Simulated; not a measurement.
# LuFe2O4, PBE +U with spin-orbit coupling: a self-consistent calculation at fixed positions

Program: an electronic-structure code (development build), plane waves with its own PAW datasets. The cell is strained, with displaced atoms. It was generated, and needn't be a real material.

## Input

Lengths are in Å, energies in eV and positions fractional. Keys for the starting density, mixing and convergence are left out.

```yaml
crystal:
  lattice:
    - [3.269011, 0.04294, 0.044798]
    - [-1.597318, 2.808251, 0.016044]
    - [0.084927, -1.777758, 8.274281]
  atoms:
    - { symbol: Lu, position: [0.015406, 0.00421, 0.999274] }
    - { symbol: Fe, position: [0.20119, 0.430172, 0.642045], spin: 4, spin_axis: [1.0, 0.0, 0.0] }
    - { symbol: Fe, position: [0.76911, 0.562576, 0.35639], spin: 4, spin_axis: [-0.5, 0.86602, 0.0] }
    - { symbol: O, position: [0.145608, 0.285945, 0.38717] }
    - { symbol: O, position: [0.862426, 0.744486, 0.609229] }
    - { symbol: O, position: [0.28096, 0.587697, 0.871749] }
    - { symbol: O, position: [0.718168, 0.418294, 0.117834] }
kpoints:
  mp_grid: { grid: [6, 6, 2], shift: [0.5, 0.0, 0.0] }
magnetization:
  noncollinear: true
  spin_orbit: true
scf:
  occupations: { method: fermi_dirac }
hamiltonian:
  pseudopotentials: { kind: paw_fr }
  xc: pbe
  hubbard:
    projectors: all-electron-ortho-atomic
    sites: [{ species: Fe, l: d, u: 2.77, j: 0.98 }]
basis:
  ecutwfc: 420
```

## Result

- Free energy: -25981.9070 eV per cell, -3711.7010 eV per atom (its zero depends on the PAW datasets)
- Energy extrapolated to zero smearing: -25981.8946 eV per cell
- Valence electrons: 81
- k-points at the start of the run: 72
- Spin: spinor wavefunctions
- Total spin moment of the cell: about (0.3, 0.5, -0.2) μB

Electrons near each atom are the smooth valence density's integral over a sphere (radii in Å: Lu 1.40, Fe 1.40, O 0.95). The spheres may overlap, only waves up to 11 Å⁻¹ are summed, and the values aren't ionic charges. The spin moments are the program's own, under a smooth weight round each atom that overlaps its neighbours', so an atom can show some of a neighbour's spin and they needn't add up to the total.

| Atom | Electrons | Spin moment (x, y, z), μB |
|---|---|---|
| Lu 1 | 23.51 | 0.00, 0.00, -0.01 |
| Fe 2 | 16.31 | 0.17, 0.41, -3.10 |
| Fe 3 | 16.28 | 0.05, 0.01, 2.98 |
| O 4 | 5.82 | 0.02, 0.01, 0.60 |
| O 5 | 5.81 | 0.04, 0.10, -0.61 |
| O 6 | 5.84 | 0.01, 0.03, -0.24 |
| O 7 | 5.85 | 0.00, 0.01, 0.18 |

Eigenvalues of the Hubbard occupation matrices (spin and orbital together):

- Fe 2 3d: 0.11 0.13 0.16 0.25 0.55 0.98 0.98 0.99 1.00 1.00
- Fe 3 3d: 0.11 0.14 0.16 0.25 0.58 0.98 0.98 0.99 1.00 1.00

Long-wave Fourier components of the smooth valence density, as its integral over the cell times exp(-iG·r), in electrons:

| h k l | d, Å | Re | Im |
|---|---|---|---|
| 0 0 1 | 8.296 | 4.08 | 0.19 |
| 0 0 2 | 4.148 | 16.4 | 0.19 |
| 1 0 0 | 2.854 | 25.1 | -1.32 |
| 0 1 -1 | 2.802 | 26.1 | -0.99 |
| 1 -1 0 | 2.778 | 23.8 | -0.50 |
| 0 1 0 | 2.774 | -11.8 | -0.64 |
| 1 0 -1 | 2.767 | -9.86 | -3.16 |
| 0 0 3 | 2.765 | 34.3 | 0.08 |
| 1 -1 1 | 2.736 | -10.9 | -2.96 |
| 1 0 1 | 2.636 | 25.4 | 0.10 |
| 0 1 -2 | 2.550 | 23.7 | 0.22 |
| 1 -1 -1 | 2.543 | 24.0 | -0.80 |
| 0 1 1 | 2.487 | 21.2 | 0.41 |
| 1 -1 2 | 2.449 | 21.2 | -0.55 |

This state isn't known to be the ground state.
